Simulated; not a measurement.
# Mn2C2, a composed functional: a self-consistent calculation at fixed positions

Program: an electronic-structure code (development build), plane waves with its own PAW datasets. The cell is a known structure type with other elements put in, then strained and with its atoms displaced. It was generated, and needn't be a real material.

## Input

Lengths are in Å, energies in eV and positions fractional. Keys for the starting density, mixing and convergence are left out.

```yaml
crystal:
  lattice:
    - [3.632723, 0.042001, -0.049052]
    - [0.042001, 3.521068, -0.05096]
    - [-0.046354, -0.048157, 3.338555]
  atoms:
    - { symbol: Mn, position: [0.053925, 0.491223, 0.562216] }
    - { symbol: Mn, position: [0.552511, 0.978983, 0.486185] }
    - { symbol: C, position: [0.023554, 0.994988, 0.999922] }
    - { symbol: C, position: [0.510439, 0.553424, 0.006244] }
kpoints:
  mp_grid: { grid: [3, 4, 4], shift: [0, 0, 0] }
magnetization:
  spin_polarized: false
scf:
  occupations: { method: gaussian, width: 0.16 }
hamiltonian:
  pseudopotentials: { kind: paw }
  xc: { preset: r2scan0, exx: 0.22 }
basis:
  ecutwfc: 500
```

## Result

The hybrid ran on the mesh above. Its free energy and density were then corrected to a 5×5×5 mesh, by adding the change that an r2SCAN run showed between the two meshes.

- Free energy: -8295.9258 eV per cell, -2073.9815 eV per atom (its zero depends on the PAW datasets)
- Valence electrons: 38
- k-points at the start of the run: 26
- Spin: not polarised

Electrons near each atom are the smooth valence density's integral over a sphere (radii in Å: Mn 1.40, C 1.06). The spheres may overlap, only waves up to 11 Å⁻¹ are summed, and the values aren't ionic charges.

| Atom | Electrons |
|---|---|
| Mn 1 | 14.60 |
| Mn 2 | 14.58 |
| C 3 | 3.41 |
| C 4 | 3.32 |

Long-wave Fourier components of the smooth valence density, as its integral over the cell times exp(-iG·r), in electrons:

| h k l | d, Å | Re | Im |
|---|---|---|---|
| 1 0 0 | 3.631 | 0.07 | -0.34 |
| 0 1 0 | 3.519 | 0.15 | 1.82 |
| 0 0 1 | 3.337 | -16.1 | 3.17 |
| 1 1 0 | 2.557 | -14.6 | 3.52 |
| 1 -1 0 | 2.499 | -13.1 | 7.82 |
| 1 0 -1 | 2.490 | -0.80 | -4.43 |
| 0 1 -1 | 2.456 | -0.80 | 4.00 |
| 1 0 1 | 2.425 | 2.06 | 3.83 |
| 0 1 1 | 2.388 | -0.18 | -4.31 |
| 1 1 -1 | 2.069 | 17.4 | -1.87 |
| 1 -1 1 | 2.002 | 14.3 | -7.98 |
| 1 -1 -1 | 1.998 | 15.9 | -3.78 |
| 1 1 1 | 1.992 | 15.1 | -6.02 |
| 2 0 0 | 1.815 | 12.2 | -8.71 |

This state isn't known to be the ground state.
